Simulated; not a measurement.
# B6Ni3Er2, PBE: a self-consistent calculation at fixed positions

Program: an electronic-structure code (development build), plane waves with its own PAW datasets. The cell is strained, with displaced atoms. It was generated, and needn't be a real material.

## Input

Lengths are in Å, energies in eV and positions fractional. Keys for the starting density, mixing and convergence are left out.

```yaml
crystal:
  lattice:
    - [3.952141, 4.478934, 0.034506]
    - [3.959175, -4.48521, -0.056121]
    - [0.009717, -0.036347, -3.557319]
  atoms:
    - { symbol: B, position: [0.329463, 0.333188, 0.517273] }
    - { symbol: B, position: [0.676445, 0.664732, 0.487285] }
    - { symbol: Ni, position: [0.002524, 0.997918, 0.528162] }
    - { symbol: B, position: [0.386393, 0.075912, 0.496431] }
    - { symbol: B, position: [0.611073, 0.919246, 0.513162] }
    - { symbol: B, position: [0.082537, 0.392864, 0.506743] }
    - { symbol: B, position: [0.929825, 0.606579, 0.515224] }
    - { symbol: Ni, position: [0.233228, 0.239913, 0.028621] }
    - { symbol: Ni, position: [0.784064, 0.77019, 0.995695] }
    - { symbol: Er, position: [0.254018, 0.731388, 0.016324] }
    - { symbol: Er, position: [0.728613, 0.264511, 0.029722] }
kpoints:
  mp_grid: { grid: [3, 3, 5], shift: [0.5, 0.0, 0.0] }
magnetization:
  spin_polarized: false
scf:
  occupations: { method: fermi_dirac }
  lower_state_search: "off"
hamiltonian:
  pseudopotentials: { kind: paw }
  xc: pbe
basis:
  ecutwfc: 420
```

## Result

- Free energy: -42630.4885 eV per cell, -3875.4990 eV per atom (its zero depends on the PAW datasets)
- Energy extrapolated to zero smearing: -42629.8918 eV per cell
- Valence electrons: 116
- k-points at the start of the run: 23
- Spin: not polarised

Electrons near each atom are the smooth valence density's integral over a sphere (radii in Å: B 1.15, Ni 1.38, Er 1.40). The spheres may overlap, only waves up to 11 Å⁻¹ are summed, and the values aren't ionic charges.

| Atom | Electrons |
|---|---|
| B 1 | 3.55 |
| B 2 | 3.43 |
| Ni 3 | 17.82 |
| B 4 | 3.17 |
| B 5 | 3.14 |
| B 6 | 3.31 |
| B 7 | 3.30 |
| Ni 8 | 18.32 |
| Ni 9 | 18.26 |
| Er 10 | 20.05 |
| Er 11 | 20.03 |

Long-wave Fourier components of the smooth valence density, as its integral over the cell times exp(-iG·r), in electrons:

| h k l | d, Å | Re | Im |
|---|---|---|---|
| 0 1 0 | 5.936 | 13.7 | 0.11 |
| 1 0 0 | 5.927 | 17.2 | -0.89 |
| 1 -1 0 | 4.481 | 13.0 | -2.66 |
| 1 1 0 | 3.956 | 9.88 | 4.87 |
| 0 0 1 | 3.557 | 35.9 | -3.90 |
| 0 1 1 | 3.075 | -16.8 | 2.71 |
| 1 0 -1 | 3.062 | -9.08 | -2.74 |
| 1 0 1 | 3.037 | -11.9 | 2.73 |
| 0 1 -1 | 3.028 | -8.73 | -2.55 |
| 0 2 0 | 2.968 | -40.4 | 1.35 |
| 2 0 0 | 2.963 | -39.9 | -0.81 |
| 1 -1 -1 | 2.814 | -14.2 | -5.50 |
| 1 -2 0 | 2.796 | 20.1 | -0.26 |
| 2 -1 0 | 2.793 | 24.4 | -0.32 |

This state isn't known to be the ground state.
